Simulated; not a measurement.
# Bi2Se2, PBEsol: a self-consistent calculation at fixed positions

Program: an electronic-structure code (development build), plane waves with its own PAW datasets. The cell is strained, with displaced atoms. It was generated, and needn't be a real material.

## Input

Lengths are in Å, energies in eV and positions fractional. Keys for the starting density, mixing and convergence are left out.

```yaml
crystal:
  lattice:
    - [-2.810093, 0.062175, 2.813717]
    - [3.000484, 0.038467, 3.004108]
    - [-0.023708, 5.802775, 0.100643]
  atoms:
    - { symbol: Bi, position: [0.000387, 0.021053, 0.960613] }
    - { symbol: Bi, position: [0.506452, 0.417658, 0.569175] }
    - { symbol: Se, position: [0.051817, 0.023214, 0.477323] }
    - { symbol: Se, position: [0.514429, 0.473975, 0.008453] }
kpoints:
  mp_grid: { grid: [5, 4, 3], shift: [0.5, 0.0, 0.0] }
magnetization:
  spin_polarized: false
scf:
  occupations: { method: fermi_dirac, width: 0.0136 }
  lower_state_search: "off"
hamiltonian:
  pseudopotentials: { kind: paw }
  xc: pbesol
basis:
  ecutwfc: 420
```

## Result

- Free energy: -35331.3923 eV per cell, -8832.8481 eV per atom (its zero depends on the PAW datasets)
- Energy extrapolated to zero smearing: -35331.3914 eV per cell
- Valence electrons: 62
- k-points at the start of the run: 31
- Spin: not polarised

Electrons near each atom are the smooth valence density's integral over a sphere (radii in Å: Bi 1.40, Se 1.40). The spheres may overlap, only waves up to 11 Å⁻¹ are summed, and the values aren't ionic charges.

| Atom | Electrons |
|---|---|
| Bi 1 | 12.86 |
| Bi 2 | 12.95 |
| Se 3 | 15.11 |
| Se 4 | 15.12 |

Long-wave Fourier components of the smooth valence density, as its integral over the cell times exp(-iG·r), in electrons:

| h k l | d, Å | Re | Im |
|---|---|---|---|
| 0 0 1 | 5.800 | 0.91 | 5.38 |
| 0 1 0 | 4.245 | 1.32 | -10.5 |
| 1 0 0 | 3.975 | -0.59 | -2.51 |
| 0 1 1 | 3.456 | -5.57 | 0.52 |
| 0 1 -1 | 3.396 | -9.22 | 4.71 |
| 1 0 1 | 3.327 | -6.60 | 1.88 |
| 1 0 -1 | 3.233 | -5.46 | 6.70 |
| 1 1 0 | 2.903 | 34.3 | -1.63 |
| 1 -1 0 | 2.901 | 34.7 | -7.60 |
| 0 0 2 | 2.900 | 32.4 | -0.30 |
| 1 1 1 | 2.633 | 0.45 | 3.99 |
| 1 -1 1 | 2.604 | 2.10 | 5.43 |
| 1 -1 -1 | 2.584 | 0.29 | 1.09 |
| 1 1 -1 | 2.560 | 3.71 | -0.77 |

This state isn't known to be the ground state.
